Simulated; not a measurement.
# Bi8As4, a composed functional: a self-consistent calculation at fixed positions

Program: an electronic-structure code (development build), plane waves with its own PAW datasets. The cell is a crystal's, with a point defect. It was generated, and needn't be a real material.

## Input

Lengths are in Å, energies in eV and positions fractional. Keys for the starting density, mixing and convergence are left out.

```yaml
crystal:
  lattice:
    - [7.405624, 4.260518, 0.050163]
    - [-2.484735, 4.288566, 0.013858]
    - [0.029397, 0.042886, 8.128131]
  atoms:
    - { symbol: Bi, position: [0.169034, 0.499959, 0.446513] }
    - { symbol: Bi, position: [0.667558, 0.003744, 0.445618] }
    - { symbol: Bi, position: [0.333299, 0.00755, 0.949719] }
    - { symbol: Bi, position: [0.834932, 0.507174, 0.953187] }
    - { symbol: Bi, position: [0.16881, 0.493216, 0.053894] }
    - { symbol: As, position: [0.673313, 0.008622, 0.045107] }
    - { symbol: Bi, position: [0.329931, 0.999232, 0.549464] }
    - { symbol: Bi, position: [0.821975, 0.50311, 0.550638] }
    - { symbol: As, position: [0.994691, 0.992249, 0.249791] }
    - { symbol: As, position: [0.498871, 0.501124, 0.246737] }
    - { symbol: Bi, position: [0.997134, 0.995573, 0.750087] }
    - { symbol: As, position: [0.499258, 0.494874, 0.74619] }
kpoints:
  mp_grid: { grid: [2, 4, 3], shift: [0.0, 0.0, 0.0] }
magnetization:
  spin_polarized: false
scf:
  occupations: { method: fermi_dirac, width: 0.0241 }
  lower_state_search: "off"
hamiltonian:
  pseudopotentials: { kind: paw }
  xc: { exchange: r2scan, correlation: pbesol }
basis:
  ecutwfc: 500
```

## Result

- Free energy: -118880.4886 eV per cell, -9906.7074 eV per atom (its zero depends on the PAW datasets)
- Energy extrapolated to zero smearing: -118880.4755 eV per cell
- Valence electrons: 180
- k-points at the start of the run: 14
- Spin: not polarised

Electrons near each atom are the smooth valence density's integral over a sphere (radii in Å: Bi 1.40, As 1.40). The spheres may overlap, only waves up to 11 Å⁻¹ are summed, and the values aren't ionic charges.

| Atom | Electrons |
|---|---|
| Bi 1 | 12.83 |
| Bi 2 | 12.80 |
| Bi 3 | 12.79 |
| Bi 4 | 12.77 |
| Bi 5 | 12.84 |
| As 6 | 13.77 |
| Bi 7 | 12.84 |
| Bi 8 | 12.86 |
| As 9 | 13.77 |
| As 10 | 13.72 |
| Bi 11 | 12.83 |
| As 12 | 13.76 |

Long-wave Fourier components of the smooth valence density, as its integral over the cell times exp(-iG·r), in electrons:

| h k l | d, Å | Re | Im |
|---|---|---|---|
| 1 0 0 | 8.543 | -1.05 | 1.38 |
| 0 0 1 | 8.128 | 0.83 | -1.51 |
| 1 0 1 | 5.923 | 0.60 | -0.40 |
| 1 0 -1 | 5.855 | 0.56 | 2.44 |
| 0 1 0 | 4.956 | -0.03 | -0.58 |
| 1 -1 0 | 4.293 | 6.09 | 0.07 |
| 1 1 0 | 4.281 | 4.88 | 3.98 |
| 2 0 0 | 4.272 | 1.09 | 0.10 |
| 0 1 1 | 4.242 | 1.92 | -2.32 |
| 0 1 -1 | 4.221 | 1.35 | 0.23 |
| 0 0 2 | 4.064 | 21.4 | -1.32 |
| 1 1 1 | 3.805 | 19.7 | 1.00 |
| 2 0 1 | 3.800 | -20.5 | -1.29 |
| 1 -1 1 | 3.797 | 21.4 | 1.03 |

This state isn't known to be the ground state.
